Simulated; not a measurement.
# Te6Ta4Pt, PBE: a self-consistent calculation at fixed positions

Program: an electronic-structure code (development build), plane waves with its own PAW datasets. The cell is a crystal's, with a point defect. It was generated, and needn't be a real material.

## Input

Lengths are in Å, energies in eV and positions fractional. Keys for the starting density, mixing and convergence are left out.

```yaml
crystal:
  lattice:
    - [0.035006, 3.555676, -0.05168]
    - [0.250251, -1.880874, 7.549673]
    - [10.638596, -1.675319, -0.142475]
  atoms:
    - { symbol: Te, position: [0.19608, 0.280345, 0.966348] }
    - { symbol: Te, position: [0.861549, 0.771088, 0.021083] }
    - { symbol: Ta, position: [0.252776, 0.088756, 0.415624] }
    - { symbol: Ta, position: [0.817246, 0.935948, 0.625977] }
    - { symbol: Ta, position: [0.344776, 0.986544, 0.885019] }
    - { symbol: Ta, position: [0.564382, 0.981421, 0.16798] }
    - { symbol: Te, position: [0.128103, 0.64138, 0.702788] }
    - { symbol: Te, position: [0.794019, 0.336103, 0.304747] }
    - { symbol: Te, position: [0.430074, 0.287318, 0.62387] }
    - { symbol: Te, position: [0.530269, 0.792329, 0.346883] }
    - { symbol: Pt, position: [0.354065, 0.544108, 0.189049] }
kpoints:
  mp_grid: { grid: [5, 3, 2], shift: [0.0, 0.0, 0.0] }
magnetization:
  spin_polarized: false
scf:
  occupations: { method: fermi_dirac }
  lower_state_search: "off"
hamiltonian:
  pseudopotentials: { kind: paw }
  xc: pbe
basis:
  ecutwfc: 420
```

## Result

- Free energy: -94129.2298 eV per cell, -8557.2027 eV per atom (its zero depends on the PAW datasets)
- Energy extrapolated to zero smearing: -94129.1116 eV per cell
- Valence electrons: 166
- k-points at the start of the run: 16
- Spin: not polarised

Electrons near each atom are the smooth valence density's integral over a sphere (radii in Å: Te 1.40, Ta 1.40, Pt 1.40). The spheres may overlap, only waves up to 11 Å⁻¹ are summed, and the values aren't ionic charges.

| Atom | Electrons |
|---|---|
| Te 1 | 14.04 |
| Te 2 | 14.28 |
| Ta 3 | 11.15 |
| Ta 4 | 10.89 |
| Ta 5 | 11.05 |
| Ta 6 | 11.25 |
| Te 7 | 14.07 |
| Te 8 | 14.25 |
| Te 9 | 14.09 |
| Te 10 | 14.48 |
| Pt 11 | 17.03 |

Long-wave Fourier components of the smooth valence density, as its integral over the cell times exp(-iG·r), in electrons:

| h k l | d, Å | Re | Im |
|---|---|---|---|
| 0 0 1 | 10.654 | 3.32 | -16.4 |
| 0 1 0 | 7.525 | 10.3 | 4.07 |
| 0 1 1 | 6.206 | -0.66 | 14.7 |
| 0 1 -1 | 6.089 | -5.05 | 1.37 |
| 0 0 2 | 5.327 | -10.8 | -8.32 |
| 0 1 2 | 4.390 | 27.1 | 4.80 |
| 0 1 -2 | 4.307 | 11.5 | -22.5 |
| 0 2 0 | 3.762 | -11.7 | 11.6 |
| 0 2 1 | 3.570 | 7.90 | -4.96 |
| 0 0 3 | 3.551 | 35.8 | 15.4 |
| 0 2 -1 | 3.525 | -5.44 | 8.14 |
| 1 -1 0 | 3.444 | 5.80 | 6.08 |
| 1 -1 -1 | 3.427 | -13.9 | -1.55 |
| 1 0 0 | 3.406 | -14.7 | -15.5 |

This state isn't known to be the ground state.
